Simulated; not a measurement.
# Ni2I2Ag, PBE: a self-consistent calculation at fixed positions

Program: an electronic-structure code (development build), plane waves with its own PAW datasets. The cell is a known structure type with other elements put in, at an estimated volume. It was generated, and needn't be a real material.

## Input

Lengths are in Å, energies in eV and positions fractional. Keys for the starting density, mixing and convergence are left out.

```yaml
crystal:
  lattice:
    - [0.0, 4.647753, 0.0]
    - [4.647753, 0.0, 0.0]
    - [2.323876, 2.323876, -5.668471]
  atoms:
    - { symbol: Ni, position: [0.75, 0.25, 0.5] }
    - { symbol: Ni, position: [0.25, 0.75, 0.5] }
    - { symbol: I, position: [0.375, 0.375, 0.25] }
    - { symbol: I, position: [0.625, 0.625, 0.75] }
    - { symbol: Ag, position: [0.0, 0.0, 0.0] }
kpoints:
  mp_grid: { grid: [4, 4, 3], shift: [0.5, 0.5, 0.0] }
magnetization:
  spin_polarized: false
scf:
  occupations: { method: gaussian, width: 0.0802 }
  lower_state_search: "off"
hamiltonian:
  pseudopotentials: { kind: paw }
  xc: pbe
basis:
  ecutwfc: 420
```

## Result

- Free energy: -34292.2082 eV per cell, -6858.4416 eV per atom (its zero depends on the PAW datasets)
- Energy extrapolated to zero smearing: -34292.1964 eV per cell
- Valence electrons: 89
- k-points at the start of the run: 16
- Spin: not polarised

Electrons near each atom are the smooth valence density's integral over a sphere (radii in Å: Ni 1.38, I 1.40, Ag 1.40). The spheres may overlap, only waves up to 11 Å⁻¹ are summed, and the values aren't ionic charges.

| Atom | Electrons |
|---|---|
| Ni 1 | 17.24 |
| Ni 2 | 17.24 |
| I 3 | 15.13 |
| I 4 | 15.13 |
| Ag 5 | 17.79 |

Long-wave Fourier components of the smooth valence density, as its integral over the cell times exp(-iG·r), in electrons:

| h k l | d, Å | Re | Im |
|---|---|---|---|
| 0 0 1 | 5.668 | -16.3 | 0.00 |
| 0 1 0 | 4.300 | -2.73 | 0.00 |
| 0 1 1 | 4.300 | -2.74 | 0.00 |
| 1 0 0 | 4.300 | -2.73 | 0.00 |
| 1 0 1 | 4.300 | -2.74 | 0.00 |
| 1 -1 0 | 3.287 | 6.73 | 0.00 |
| 1 1 1 | 3.287 | 6.73 | 0.00 |
| 0 1 -1 | 2.932 | 26.4 | 0.00 |
| 1 0 -1 | 2.932 | 26.4 | 0.00 |
| 0 1 2 | 2.932 | 26.3 | 0.00 |
| 1 0 2 | 2.932 | 26.3 | 0.00 |
| 1 1 0 | 2.843 | 38.7 | 0.00 |
| 1 -1 1 | 2.843 | 38.7 | 0.00 |
| 1 -1 -1 | 2.843 | 38.7 | 0.00 |

This state isn't known to be the ground state.
